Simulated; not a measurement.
# Cs2Fe4S6, PBE: a self-consistent calculation at fixed positions

Program: an electronic-structure code (development build), plane waves with its own PAW datasets. The cell is strained, with displaced atoms. It was generated, and needn't be a real material.

## Input

Lengths are in Å, energies in eV and positions fractional. Keys for the starting density, mixing and convergence are left out.

```yaml
crystal:
  lattice:
    - [4.795728, 5.658108, -0.114265]
    - [4.843818, -5.697632, 0.180113]
    - [-0.037921, 0.139328, -5.448178]
  atoms:
    - { symbol: Cs, position: [0.660118, 0.330596, 0.738839] }
    - { symbol: Cs, position: [0.337877, 0.6668, 0.251877] }
    - { symbol: Fe, position: [0.850033, 0.863296, 0.99103] }
    - { symbol: Fe, position: [0.14352, 0.144143, 0.499342] }
    - { symbol: Fe, position: [0.142437, 0.155297, 0.001576] }
    - { symbol: Fe, position: [0.852614, 0.870088, 0.498902] }
    - { symbol: S, position: [0.106942, 0.862558, 0.749554] }
    - { symbol: S, position: [0.881067, 0.125325, 0.254351] }
    - { symbol: S, position: [0.618083, 0.842858, 0.738097] }
    - { symbol: S, position: [0.383415, 0.155602, 0.250298] }
    - { symbol: S, position: [0.839936, 0.616904, 0.229642] }
    - { symbol: S, position: [0.156421, 0.371919, 0.75392] }
kpoints:
  mp_grid: { grid: [3, 3, 4], shift: [0.5, 0.0, 0.0] }
magnetization:
  spin_polarized: false
scf:
  occupations: { method: fermi_dirac }
  lower_state_search: "off"
hamiltonian:
  pseudopotentials: { kind: paw }
  xc: pbe
basis:
  ecutwfc: 420
```

## Result

- Free energy: -34682.4814 eV per cell, -2890.2068 eV per atom (its zero depends on the PAW datasets)
- Energy extrapolated to zero smearing: -34682.3170 eV per cell
- Valence electrons: 118
- k-points at the start of the run: 19
- Spin: not polarised

Electrons near each atom are the smooth valence density's integral over a sphere (radii in Å: Cs 1.40, Fe 1.40, S 1.32). The spheres may overlap, only waves up to 11 Å⁻¹ are summed, and the values aren't ionic charges.

| Atom | Electrons |
|---|---|
| Cs 1 | 6.70 |
| Cs 2 | 6.69 |
| Fe 3 | 15.87 |
| Fe 4 | 15.92 |
| Fe 5 | 15.85 |
| Fe 6 | 15.90 |
| S 7 | 5.28 |
| S 8 | 5.36 |
| S 9 | 5.40 |
| S 10 | 5.32 |
| S 11 | 5.24 |
| S 12 | 5.43 |

Long-wave Fourier components of the smooth valence density, as its integral over the cell times exp(-iG·r), in electrons:

| h k l | d, Å | Re | Im |
|---|---|---|---|
| 0 1 0 | 7.374 | 35.9 | -1.96 |
| 1 0 0 | 7.317 | 34.6 | 1.02 |
| 1 -1 0 | 5.672 | 54.8 | 3.88 |
| 0 0 1 | 5.442 | -0.31 | 0.46 |
| 1 1 0 | 4.819 | -10.2 | 0.84 |
| 0 1 -1 | 4.473 | -3.05 | -0.19 |
| 1 0 1 | 4.416 | -2.26 | 0.56 |
| 1 0 -1 | 4.320 | 3.36 | -0.55 |
| 0 1 1 | 4.290 | -0.52 | 0.55 |
| 1 -1 1 | 4.032 | 0.95 | 0.84 |
| 1 -1 -1 | 3.830 | -0.43 | -0.55 |
| 0 2 0 | 3.687 | -17.7 | 0.96 |
| 2 0 0 | 3.659 | -17.8 | -0.52 |
| 1 1 -1 | 3.632 | -0.39 | 0.23 |

This state isn't known to be the ground state.
